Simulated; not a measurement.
# TmMg2Te, r2SCAN: a self-consistent calculation at fixed positions

Program: an electronic-structure code (development build), plane waves with its own PAW datasets. The cell is a known structure type with other elements put in, then strained and with its atoms displaced. It was generated, and needn't be a real material.

## Input

Lengths are in Å, energies in eV and positions fractional. Keys for the starting density, mixing and convergence are left out.

```yaml
crystal:
  lattice:
    - [0.050247, 3.925377, 3.596051]
    - [3.730702, 0.012132, 3.634165]
    - [3.68968, 3.92247, 0.053154]
  atoms:
    - { symbol: Tm, position: [0.511301, 0.518172, 0.491555] }
    - { symbol: Mg, position: [0.284369, 0.316712, 0.133772] }
    - { symbol: Mg, position: [0.748931, 0.757765, 0.752903] }
    - { symbol: Te, position: [0.98425, 0.981894, 0.930183] }
kpoints:
  mp_grid: { grid: [4, 4, 4], shift: [0.5, 0.5, 0.5] }
magnetization:
  spin_polarized: false
scf:
  occupations: { method: fermi_dirac }
  lower_state_search: standard
hamiltonian:
  pseudopotentials: { kind: paw }
  xc: r2scan
basis:
  ecutwfc: 500
```

## Result

- Free energy: -23769.5244 eV per cell, -5942.3811 eV per atom (its zero depends on the PAW datasets)
- Energy extrapolated to zero smearing: -23769.3524 eV per cell
- Valence electrons: 59
- k-points at the start of the run: 32
- Spin: not polarised

Electrons near each atom are the smooth valence density's integral over a sphere (radii in Å: Tm 1.40, Mg 1.40, Te 1.40). The spheres may overlap, only waves up to 11 Å⁻¹ are summed, and the values aren't ionic charges.

| Atom | Electrons |
|---|---|
| Tm 1 | 20.92 |
| Mg 2 | 8.93 |
| Mg 3 | 8.94 |
| Te 4 | 14.07 |

Long-wave Fourier components of the smooth valence density, as its integral over the cell times exp(-iG·r), in electrons:

| h k l | d, Å | Re | Im |
|---|---|---|---|
| 1 1 1 | 4.346 | -10.2 | 9.77 |
| 0 1 0 | 4.327 | -9.50 | 4.21 |
| 1 0 0 | 4.263 | -8.38 | 2.68 |
| 0 0 1 | 4.259 | -2.01 | 6.21 |
| 1 0 1 | 3.918 | 13.0 | 1.68 |
| 0 1 1 | 3.684 | 11.8 | 2.79 |
| 1 1 0 | 3.588 | 13.8 | 3.92 |
| 1 1 2 | 2.687 | 29.8 | 10.7 |
| 1 -1 0 | 2.681 | 36.5 | 2.25 |
| 2 1 1 | 2.651 | 33.7 | 1.55 |
| 0 1 -1 | 2.641 | 31.6 | -11.3 |
| 1 2 1 | 2.603 | 32.7 | -0.69 |
| 1 0 -1 | 2.539 | 31.9 | -9.51 |
| 2 1 2 | 2.339 | -6.56 | 9.87 |

This state isn't known to be the ground state.
